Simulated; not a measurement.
# AgO2Fe, PBE: a self-consistent calculation at fixed positions

Program: an electronic-structure code (development build), plane waves with its own PAW datasets. The cell is strained, with displaced atoms. It was generated, and needn't be a real material.

## Input

Lengths are in Å, energies in eV and positions fractional. Keys for the starting density, mixing and convergence are left out.

```yaml
crystal:
  lattice:
    - [3.07545, -0.069173, -0.00177]
    - [-1.59763, 2.732223, -0.034004]
    - [-1.561302, 0.851652, 6.202132]
  atoms:
    - { symbol: Ag, position: [0.030258, 0.010375, 0.011016] }
    - { symbol: O, position: [0.149531, 0.865983, 0.330246] }
    - { symbol: O, position: [0.904016, 0.102813, 0.681169] }
    - { symbol: Fe, position: [0.417332, 0.460558, 0.494695] }
kpoints:
  mp_grid: { grid: [7, 7, 3], shift: [0.0, 0.0, 0.0] }
magnetization:
  spin_polarized: false
scf:
  occupations: { method: fermi_dirac }
  lower_state_search: "off"
hamiltonian:
  pseudopotentials: { kind: paw }
  xc: pbe
basis:
  ecutwfc: 420
```

## Result

- Free energy: -13202.9641 eV per cell, -3300.7410 eV per atom (its zero depends on the PAW datasets)
- Energy extrapolated to zero smearing: -13202.8762 eV per cell
- Valence electrons: 47
- k-points at the start of the run: 74
- Spin: not polarised

Electrons near each atom are the smooth valence density's integral over a sphere (radii in Å: Ag 1.40, O 0.95, Fe 1.40). The spheres may overlap, only waves up to 11 Å⁻¹ are summed, and the values aren't ionic charges.

| Atom | Electrons |
|---|---|
| Ag 1 | 18.19 |
| O 2 | 5.65 |
| O 3 | 5.58 |
| Fe 4 | 15.92 |

Long-wave Fourier components of the smooth valence density, as its integral over the cell times exp(-iG·r), in electrons:

| h k l | d, Å | Re | Im |
|---|---|---|---|
| 0 0 1 | 6.211 | -2.57 | -1.46 |
| 0 0 2 | 3.106 | 19.0 | -0.65 |
| 1 -1 -1 | 2.690 | 8.08 | -4.79 |
| 0 1 0 | 2.677 | 7.14 | -2.76 |
| 1 -1 0 | 2.621 | 21.7 | 1.27 |
| 1 0 0 | 2.589 | 7.58 | -8.22 |
| 0 1 1 | 2.571 | 23.0 | 1.50 |
| 1 0 -1 | 2.531 | 22.1 | 3.15 |
| 0 1 -1 | 2.360 | 13.0 | 1.22 |
| 1 -1 -2 | 2.339 | 13.7 | 3.31 |
| 1 0 1 | 2.269 | 11.0 | 3.79 |
| 1 -1 1 | 2.211 | -5.30 | -2.77 |
| 1 0 -2 | 2.158 | -5.30 | -3.80 |
| 0 1 2 | 2.157 | -5.89 | -4.83 |

This state isn't known to be the ground state.
